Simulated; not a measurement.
# CoAl, PBE: a self-consistent calculation at fixed positions

Program: an electronic-structure code (development build), plane waves with its own PAW datasets. The cell is a known structure type with other elements put in, then strained and with its atoms displaced. It was generated, and needn't be a real material.

## Input

Lengths are in Å, energies in eV and positions fractional. Keys for the starting density, mixing and convergence are left out.

```yaml
crystal:
  lattice:
    - [2.943824, 0.000468, 0.08345]
    - [0.000468, 3.002605, -0.061843]
    - [0.08345, -0.061843, 2.971689]
  atoms:
    - { symbol: Co, position: [0.518721, 0.484041, 0.505886] }
    - { symbol: Al, position: [0.023586, 0.989376, 0.989286] }
kpoints:
  mp_grid: { grid: [6, 6, 6], shift: [0.0, 0.5, 0.0] }
magnetization:
  spin_polarized: false
scf:
  occupations: { method: fermi_dirac }
  lower_state_search: "off"
hamiltonian:
  pseudopotentials: { kind: paw }
  xc: pbe
basis:
  ecutwfc: 420
```

## Result

- Free energy: -5664.6319 eV per cell, -2832.3159 eV per atom (its zero depends on the PAW datasets)
- Energy extrapolated to zero smearing: -5664.6124 eV per cell
- Valence electrons: 20
- k-points at the start of the run: 108
- Spin: not polarised

Electrons near each atom are the smooth valence density's integral over a sphere (radii in Å: Co 1.39, Al 1.40). The spheres may overlap, only waves up to 11 Å⁻¹ are summed, and the values aren't ionic charges.

| Atom | Electrons |
|---|---|
| Co 1 | 16.77 |
| Al 2 | 2.43 |

Long-wave Fourier components of the smooth valence density, as its integral over the cell times exp(-iG·r), in electrons:

| h k l | d, Å | Re | Im |
|---|---|---|---|
| 0 1 0 | 3.001 | -12.1 | -1.23 |
| 0 0 1 | 2.966 | -12.1 | 0.51 |
| 1 0 0 | 2.940 | -11.9 | 1.39 |
| 0 1 -1 | 2.155 | 9.98 | 1.39 |
| 1 0 1 | 2.150 | 9.94 | -1.55 |
| 1 1 0 | 2.102 | 9.84 | -0.17 |
| 1 -1 0 | 2.098 | 9.58 | -2.12 |
| 0 1 1 | 2.067 | 9.66 | 0.60 |
| 1 0 -1 | 2.032 | 9.49 | -0.75 |
| 1 -1 1 | 1.772 | -8.43 | 2.18 |
| 1 1 1 | 1.724 | -8.46 | 0.45 |
| 1 1 -1 | 1.706 | -8.37 | -0.14 |
| 1 -1 -1 | 1.659 | -8.00 | 1.48 |
| 0 2 0 | 1.500 | 6.82 | 1.39 |

This state isn't known to be the ground state.
